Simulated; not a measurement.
# Pd3Cm, PBEsol: a self-consistent calculation at fixed positions

Program: an electronic-structure code (development build), plane waves with its own PAW datasets. The cell is strained, with displaced atoms. It was generated, and needn't be a real material.

## Input

Lengths are in Å, energies in eV and positions fractional. Keys for the starting density, mixing and convergence are left out.

```yaml
crystal:
  lattice:
    - [4.140732, 0.085394, -0.027397]
    - [0.085394, 4.118483, 0.037815]
    - [-0.027397, 0.037815, 3.956637]
  atoms:
    - { symbol: Pd, position: [0.959568, 0.486533, 0.515779] }
    - { symbol: Pd, position: [0.463235, 0.0315, 0.557111] }
    - { symbol: Pd, position: [0.475827, 0.491333, 0.92054] }
    - { symbol: Cm, position: [0.013419, 0.978485, 0.02403] }
kpoints:
  mp_grid: { grid: [4, 5, 5], shift: [0.0, 0.0, 0.5] }
magnetization:
  spin_polarized: false
scf:
  occupations: { method: fermi_dirac }
  lower_state_search: "off"
hamiltonian:
  pseudopotentials: { kind: paw }
  xc: pbesol
basis:
  ecutwfc: 420
```

## Result

- Free energy: -36711.3456 eV per cell, -9177.8364 eV per atom (its zero depends on the PAW datasets)
- Energy extrapolated to zero smearing: -36710.9839 eV per cell
- Valence electrons: 72
- k-points at the start of the run: 51
- Spin: not polarised

Electrons near each atom are the smooth valence density's integral over a sphere (radii in Å: Pd 1.40, Cm 1.40). The spheres may overlap, only waves up to 11 Å⁻¹ are summed, and the values aren't ionic charges.

| Atom | Electrons |
|---|---|
| Pd 1 | 17.44 |
| Pd 2 | 17.55 |
| Pd 3 | 17.54 |
| Cm 4 | 15.72 |

Long-wave Fourier components of the smooth valence density, as its integral over the cell times exp(-iG·r), in electrons:

| h k l | d, Å | Re | Im |
|---|---|---|---|
| 1 0 0 | 4.138 | -1.58 | -2.91 |
| 0 1 0 | 4.115 | -1.97 | -3.05 |
| 0 0 1 | 3.956 | -2.57 | 11.1 |
| 1 1 0 | 2.980 | -1.62 | -1.39 |
| 1 0 -1 | 2.880 | -2.63 | 6.79 |
| 0 1 1 | 2.880 | 1.31 | -0.25 |
| 1 -1 0 | 2.859 | -1.15 | -7.43 |
| 1 0 1 | 2.839 | 0.01 | -12.0 |
| 0 1 -1 | 2.825 | -1.39 | 7.51 |
| 1 1 1 | 2.385 | 32.1 | 4.53 |
| 1 1 -1 | 2.376 | 32.8 | 6.25 |
| 1 -1 -1 | 2.343 | 30.6 | 4.85 |
| 1 -1 1 | 2.292 | 31.4 | 3.75 |
| 2 0 0 | 2.069 | 26.8 | 8.61 |

This state isn't known to be the ground state.
